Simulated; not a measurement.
# Ag4Ga4O8, PBE: a self-consistent calculation at fixed positions

Program: an electronic-structure code (development build), plane waves with its own PAW datasets. The cell matches entry 1562113 of the Crystallography Open Database, at 1.044 times its volume per atom.

## Input

Lengths are in Å, energies in eV and positions fractional. Keys for the starting density, mixing and convergence are left out.

```yaml
crystal:
  lattice:
    - [5.642938, 0.0, 0.0]
    - [0.0, 7.251826, 0.0]
    - [0.0, 0.0, 5.548581]
  atoms:
    - { symbol: Ag, position: [0.4498, 0.1246, 0.4947] }
    - { symbol: Ag, position: [0.5502, 0.8754, 0.9947] }
    - { symbol: Ag, position: [0.0502, 0.6246, 0.9947] }
    - { symbol: Ag, position: [0.9498, 0.3754, 0.4947] }
    - { symbol: Ga, position: [0.0615, 0.1242, 0.996] }
    - { symbol: Ga, position: [0.9385, 0.8758, 0.496] }
    - { symbol: Ga, position: [0.4385, 0.6242, 0.496] }
    - { symbol: Ga, position: [0.5615, 0.3758, 0.996] }
    - { symbol: O, position: [0.3782, 0.1733, 0.9261] }
    - { symbol: O, position: [0.6218, 0.8267, 0.4261] }
    - { symbol: O, position: [0.1218, 0.6733, 0.4261] }
    - { symbol: O, position: [0.8782, 0.3267, 0.9261] }
    - { symbol: O, position: [0.0423, 0.0833, 0.3317] }
    - { symbol: O, position: [0.9577, 0.9167, 0.8317] }
    - { symbol: O, position: [0.4577, 0.5833, 0.8317] }
    - { symbol: O, position: [0.5423, 0.4167, 0.3317] }
kpoints:
  mp_grid: { grid: [3, 3, 3], shift: [0.5, 0.5, 0.0] }
magnetization:
  spin_polarized: false
scf:
  occupations: { method: fermi_dirac }
  lower_state_search: "off"
hamiltonian:
  pseudopotentials: { kind: paw }
  xc: pbe
basis:
  ecutwfc: 420
```

## Result

- Free energy: -50032.2000 eV per cell, -3127.0125 eV per atom (its zero depends on the PAW datasets)
- Energy extrapolated to zero smearing: -50032.1956 eV per cell
- Valence electrons: 176
- k-points at the start of the run: 8
- Spin: not polarised

Electrons near each atom are the smooth valence density's integral over a sphere (radii in Å: Ag 1.40, Ga 1.40, O 0.95). The spheres may overlap, only waves up to 11 Å⁻¹ are summed, and the values aren't ionic charges.

| Atom | Electrons |
|---|---|
| Ag 1 | 17.89 |
| Ag 2 | 17.89 |
| Ag 3 | 17.89 |
| Ag 4 | 17.89 |
| Ga 5 | 13.17 |
| Ga 6 | 13.17 |
| Ga 7 | 13.17 |
| Ga 8 | 13.17 |
| O 9 | 5.70 |
| O 10 | 5.70 |
| O 11 | 5.70 |
| O 12 | 5.70 |
| O 13 | 5.68 |
| O 14 | 5.68 |
| O 15 | 5.68 |
| O 16 | 5.68 |

Long-wave Fourier components of the smooth valence density, as its integral over the cell times exp(-iG·r), in electrons:

| h k l | d, Å | Re | Im |
|---|---|---|---|
| 1 1 0 | 4.454 | -3.40 | 0.00 |
| 1 -1 0 | 4.454 | -3.40 | 0.00 |
| 0 1 1 | 4.407 | -1.55 | 2.43 |
| 0 1 -1 | 4.407 | 1.55 | 2.43 |
| 0 2 0 | 3.626 | -0.70 | 0.00 |
| 1 1 1 | 3.473 | -1.26 | -1.51 |
| 1 1 -1 | 3.473 | 1.26 | -1.51 |
| 1 -1 1 | 3.473 | -1.26 | -1.51 |
| 1 -1 -1 | 3.473 | 1.26 | -1.51 |
| 1 2 0 | 3.050 | -44.1 | 0.00 |
| 1 -2 0 | 3.050 | 44.1 | 0.00 |
| 2 0 0 | 2.821 | 79.5 | 0.00 |
| 0 0 2 | 2.774 | 83.4 | 33.2 |
| 1 2 1 | 2.673 | -14.2 | -59.8 |

This state isn't known to be the ground state.
